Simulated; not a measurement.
# Li4Co4F16, LDA +U: a self-consistent calculation at fixed positions

Program: an electronic-structure code (development build), plane waves with its own PAW datasets. The cell is strained, with displaced atoms. It was generated, and needn't be a real material.

## Input

Lengths are in Å, energies in eV and positions fractional. Keys for the starting density, mixing and convergence are left out.

```yaml
crystal:
  lattice:
    - [5.326693, 4.543837, 0.0215]
    - [-5.280617, 4.489992, 0.013239]
    - [-2.217079, 0.007601, 4.888276]
  atoms:
    - { symbol: Li, position: [0.48986, 0.989698, 0.010286], spin: 0.0 }
    - { symbol: Li, position: [0.995889, 0.504573, 0.987408], spin: 0.0 }
    - { symbol: Li, position: [0.745984, 0.248221, 0.506179], spin: 0.0 }
    - { symbol: Li, position: [0.259454, 0.744097, 0.504421], spin: 0.0 }
    - { symbol: Co, position: [0.997823, 0.995396, 0.997875], spin: 3.0 }
    - { symbol: Co, position: [0.498613, 0.499615, 0.002553], spin: -3.0 }
    - { symbol: Co, position: [0.253638, 0.255346, 0.507395], spin: 3.0 }
    - { symbol: Co, position: [0.744576, 0.74722, 0.49825], spin: -3.0 }
    - { symbol: F, position: [0.318806, 0.464888, 0.66816], spin: 0.0 }
    - { symbol: F, position: [0.831552, 0.972504, 0.656183], spin: 0.0 }
    - { symbol: F, position: [0.215682, 0.067293, 0.830413], spin: 0.0 }
    - { symbol: F, position: [0.727811, 0.570073, 0.847244], spin: 0.0 }
    - { symbol: F, position: [0.176296, 0.033084, 0.334081], spin: 0.0 }
    - { symbol: F, position: [0.679515, 0.539652, 0.325668], spin: 0.0 }
    - { symbol: F, position: [0.283064, 0.433681, 0.163519], spin: 0.0 }
    - { symbol: F, position: [0.775527, 0.922964, 0.164682], spin: 0.0 }
    - { symbol: F, position: [0.501953, 0.174024, 0.614642], spin: 0.0 }
    - { symbol: F, position: [0.001583, 0.674111, 0.627982], spin: 0.0 }
    - { symbol: F, position: [0.926586, 0.25692, 0.878421], spin: 0.0 }
    - { symbol: F, position: [0.427925, 0.758162, 0.861882], spin: 0.0 }
    - { symbol: F, position: [0.993724, 0.320164, 0.373532], spin: 0.0 }
    - { symbol: F, position: [0.500627, 0.832821, 0.366107], spin: 0.0 }
    - { symbol: F, position: [0.568425, 0.251941, 0.11621], spin: 0.0 }
    - { symbol: F, position: [0.072145, 0.748558, 0.130195], spin: 0.0 }
kpoints:
  mp_grid: { grid: [3, 3, 4], shift: [0.0, 0.0, 0.0] }
magnetization:
  spin_polarized: true
scf:
  occupations: { method: tetrahedron }
hamiltonian:
  pseudopotentials: { kind: paw }
  xc: lda
  hubbard:
    projectors: all-electron-ortho-atomic
    sites: [{ species: Co, l: d, u_eff: 5.35 }]
basis:
  ecutwfc: 420
```

## Result

- Free energy: -33755.5578 eV per cell, -1406.4816 eV per atom (its zero depends on the PAW datasets)
- Valence electrons: 192
- k-points at the start of the run: 19
- Spin: collinear
- Total spin moment of the cell: about 0.0 μB

Electrons near each atom are the smooth valence density's integral over a sphere (radii in Å: Li 1.40, Co 1.39, F 0.96). The spheres may overlap, only waves up to 11 Å⁻¹ are summed, and the values aren't ionic charges. The spin moments are the program's own, from other spheres that don't overlap.

| Atom | Electrons | Spin moment, μB |
|---|---|---|
| Li 1 | 3.88 | 0.00 |
| Li 2 | 3.95 | 0.00 |
| Li 3 | 3.70 | 0.00 |
| Li 4 | 3.74 | 0.00 |
| Co 5 | 17.82 | 2.95 |
| Co 6 | 17.98 | -2.94 |
| Co 7 | 17.82 | 2.99 |
| Co 8 | 17.89 | -2.97 |
| F 9 | 6.78 | 0.01 |
| F 10 | 6.75 | 0.01 |
| F 11 | 6.77 | 0.14 |
| F 12 | 6.75 | -0.13 |
| F 13 | 6.74 | 0.14 |
| F 14 | 6.77 | -0.14 |
| F 15 | 6.75 | -0.01 |
| F 16 | 6.75 | -0.01 |
| F 17 | 6.73 | 0.17 |
| F 18 | 6.72 | -0.16 |
| F 19 | 6.72 | 0.15 |
| F 20 | 6.74 | -0.15 |
| F 21 | 6.71 | 0.16 |
| F 22 | 6.76 | -0.15 |
| F 23 | 6.76 | -0.19 |
| F 24 | 6.76 | 0.18 |

Long-wave Fourier components of the smooth valence density, as its integral over the cell times exp(-iG·r), in electrons:

| h k l | d, Å | Re | Im |
|---|---|---|---|
| 1 0 0 | 6.640 | -0.33 | 0.17 |
| 0 1 0 | 6.558 | -0.47 | 0.85 |
| 0 0 1 | 4.890 | 0.40 | 0.07 |
| 1 -1 0 | 4.832 | 55.9 | -0.20 |
| 0 1 1 | 4.600 | 0.32 | 0.90 |
| 1 0 -1 | 4.593 | -1.27 | -0.83 |
| 1 1 0 | 4.517 | -1.08 | 0.12 |
| 1 -1 -1 | 4.483 | -0.12 | -0.91 |
| 1 0 1 | 3.501 | 2.14 | 2.04 |
| 0 1 -1 | 3.474 | -2.29 | 0.76 |
| 1 1 1 | 3.331 | 51.1 | -0.17 |
| 2 0 0 | 3.320 | 2.05 | 1.55 |
| 1 1 -1 | 3.305 | 51.0 | -0.69 |
| 0 2 0 | 3.279 | -0.60 | 1.89 |

A later search on this cell and these settings reached a state 7.0 meV per atom lower, so the state above isn't the ground state.
